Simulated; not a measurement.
# Ru2LiO6Ag3, PBE: a self-consistent calculation at fixed positions

Program: an electronic-structure code (development build), plane waves with its own PAW datasets. The cell is a slab in vacuum. It was generated, and needn't be a real material.

## Input

Lengths are in Å, energies in eV and positions fractional. Keys for the starting density, mixing and convergence are left out.

```yaml
crystal:
  lattice:
    - [5.140511, 0.0, 0.0]
    - [0.724713, -6.295034, 0.0]
    - [0.0, 0.0, 12.636065]
  atoms:
    - { symbol: Ru, position: [0.213956, 0.948657, 0.092952], spin: 2.0 }
    - { symbol: Ru, position: [0.200504, 0.842966, 0.333892], spin: 2.0 }
    - { symbol: Li, position: [0.663914, 0.935465, 0.216037] }
    - { symbol: O, position: [0.8776, 0.811615, 0.080296] }
    - { symbol: O, position: [0.971529, 0.135416, 0.010824] }
    - { symbol: O, position: [0.935424, 0.653216, 0.314278] }
    - { symbol: O, position: [0.004973, 0.049183, 0.259644] }
    - { symbol: O, position: [0.503312, 0.09968, 0.109948] }
    - { symbol: O, position: [0.36807, 0.756775, 0.194349] }
    - { symbol: Ag, position: [0.986915, 0.343177, 0.275963] }
    - { symbol: Ag, position: [0.412389, 0.406079, 0.149326] }
    - { symbol: Ag, position: [0.92271, 0.455095, 0.029415] }
kpoints:
  mp_grid: { grid: [4, 3, 1], shift: [0.0, 0.5, 0.0] }
magnetization:
  spin_polarized: true
scf:
  occupations: { method: gaussian, width: 0.0166 }
hamiltonian:
  pseudopotentials: { kind: paw }
  xc: pbe
basis:
  ecutwfc: 420
```

## Result

- Free energy: -38124.1060 eV per cell, -3177.0088 eV per atom (its zero depends on the PAW datasets)
- Energy extrapolated to zero smearing: -38124.1057 eV per cell
- Valence electrons: 128
- k-points at the start of the run: 7
- Spin: collinear
- Total spin moment of the cell: about 2.0 μB

Electrons near each atom are the smooth valence density's integral over a sphere (radii in Å: Ru 1.40, Li 1.40, O 0.95, Ag 1.40). The spheres may overlap, only waves up to 11 Å⁻¹ are summed, and the values aren't ionic charges. The spin moments are the program's own, from other spheres that don't overlap.

| Atom | Electrons | Spin moment, μB |
|---|---|---|
| Ru 1 | 15.58 | 1.26 |
| Ru 2 | 15.43 | -0.44 |
| Li 3 | 3.53 | 0.00 |
| O 4 | 5.48 | 0.21 |
| O 5 | 5.54 | 0.29 |
| O 6 | 5.57 | -0.13 |
| O 7 | 5.77 | 0.04 |
| O 8 | 5.67 | 0.17 |
| O 9 | 5.69 | 0.00 |
| Ag 10 | 18.40 | 0.00 |
| Ag 11 | 18.07 | 0.01 |
| Ag 12 | 17.98 | 0.03 |

Long-wave Fourier components of the smooth valence density, as the integral over the cell of the density times exp(-iG·r), in electrons:

| h k l | d, Å | Re | Im |
|---|---|---|---|
| 0 0 1 | 12.636 | 47.0 | -85.1 |
| 0 0 2 | 6.318 | -13.3 | -28.8 |
| 0 1 0 | 6.295 | -3.99 | -5.20 |
| 0 1 1 | 5.635 | -5.94 | -10.7 |
| 0 1 -1 | 5.635 | -3.81 | -12.6 |
| 1 0 0 | 5.107 | 33.2 | -19.6 |
| 1 0 1 | 4.735 | -14.8 | -15.8 |
| 1 0 -1 | 4.735 | 23.6 | 17.0 |
| 0 1 2 | 4.459 | -9.90 | 0.25 |
| 0 1 -2 | 4.459 | 9.34 | -2.21 |
| 0 0 3 | 4.212 | 18.3 | -10.8 |
| 1 1 0 | 4.208 | 5.98 | -19.9 |
| 1 1 1 | 3.993 | -14.1 | -13.2 |
| 1 1 -1 | 3.993 | 4.45 | 3.02 |

This state isn't known to be the ground state.
